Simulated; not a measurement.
# ZnCd4Zr, PBE: a self-consistent calculation at fixed positions

Program: an electronic-structure code (development build), plane waves with its own PAW datasets. The cell is a crystal's, with a point defect. It was generated, and needn't be a real material.

## Input

Lengths are in Å, energies in eV and positions fractional. Keys for the starting density, mixing and convergence are left out.

```yaml
crystal:
  lattice:
    - [0.030016, 4.140972, 4.074597]
    - [4.13832, 0.018813, 4.0858]
    - [4.154818, 4.168673, 0.002315]
  atoms:
    - { symbol: Zn, position: [0.260975, 0.271071, 0.228903] }
    - { symbol: Cd, position: [0.622552, 0.640143, 0.64043] }
    - { symbol: Cd, position: [0.138585, 0.609624, 0.620916] }
    - { symbol: Cd, position: [0.615394, 0.622766, 0.131536] }
    - { symbol: Cd, position: [0.616126, 0.118198, 0.620284] }
    - { symbol: Zr, position: [0.995617, 0.015732, 0.989681] }
kpoints:
  mp_grid: { grid: [4, 4, 4], shift: [0.0, 0.5, 0.5] }
magnetization:
  spin_polarized: false
scf:
  occupations: { method: fermi_dirac }
  lower_state_search: "off"
hamiltonian:
  pseudopotentials: { kind: paw }
  xc: pbe
basis:
  ecutwfc: 420
```

## Result

- Free energy: -40519.1525 eV per cell, -6753.1921 eV per atom (its zero depends on the PAW datasets)
- Energy extrapolated to zero smearing: -40519.0640 eV per cell
- Valence electrons: 104
- k-points at the start of the run: 32
- Spin: not polarised

Electrons near each atom are the smooth valence density's integral over a sphere (radii in Å: Zn 1.40, Cd 1.40, Zr 1.40). The spheres may overlap, only waves up to 11 Å⁻¹ are summed, and the values aren't ionic charges.

| Atom | Electrons |
|---|---|
| Zn 1 | 10.87 |
| Cd 2 | 18.80 |
| Cd 3 | 18.80 |
| Cd 4 | 18.78 |
| Cd 5 | 18.81 |
| Zr 6 | 9.72 |

Long-wave Fourier components of the smooth valence density, as its integral over the cell times exp(-iG·r), in electrons:

| h k l | d, Å | Re | Im |
|---|---|---|---|
| 1 1 1 | 4.775 | -10.0 | -18.2 |
| 0 0 1 | 4.771 | -13.7 | 14.2 |
| 0 1 0 | 4.747 | -16.1 | 13.0 |
| 1 0 0 | 4.729 | -18.4 | 11.2 |
| 1 0 1 | 4.145 | -1.19 | 0.19 |
| 0 1 1 | 4.131 | -3.73 | 0.09 |
| 1 1 0 | 4.079 | -3.58 | 1.39 |
| 1 1 2 | 2.943 | 14.3 | 7.48 |
| 0 1 -1 | 2.911 | 13.5 | -3.04 |
| 1 -1 0 | 2.910 | 13.9 | 5.51 |
| 1 2 1 | 2.907 | 14.2 | 1.43 |
| 2 1 1 | 2.904 | 13.7 | 5.37 |
| 1 0 -1 | 2.898 | 13.7 | 0.08 |
| 1 0 2 | 2.504 | 19.8 | 24.1 |

This state isn't known to be the ground state.
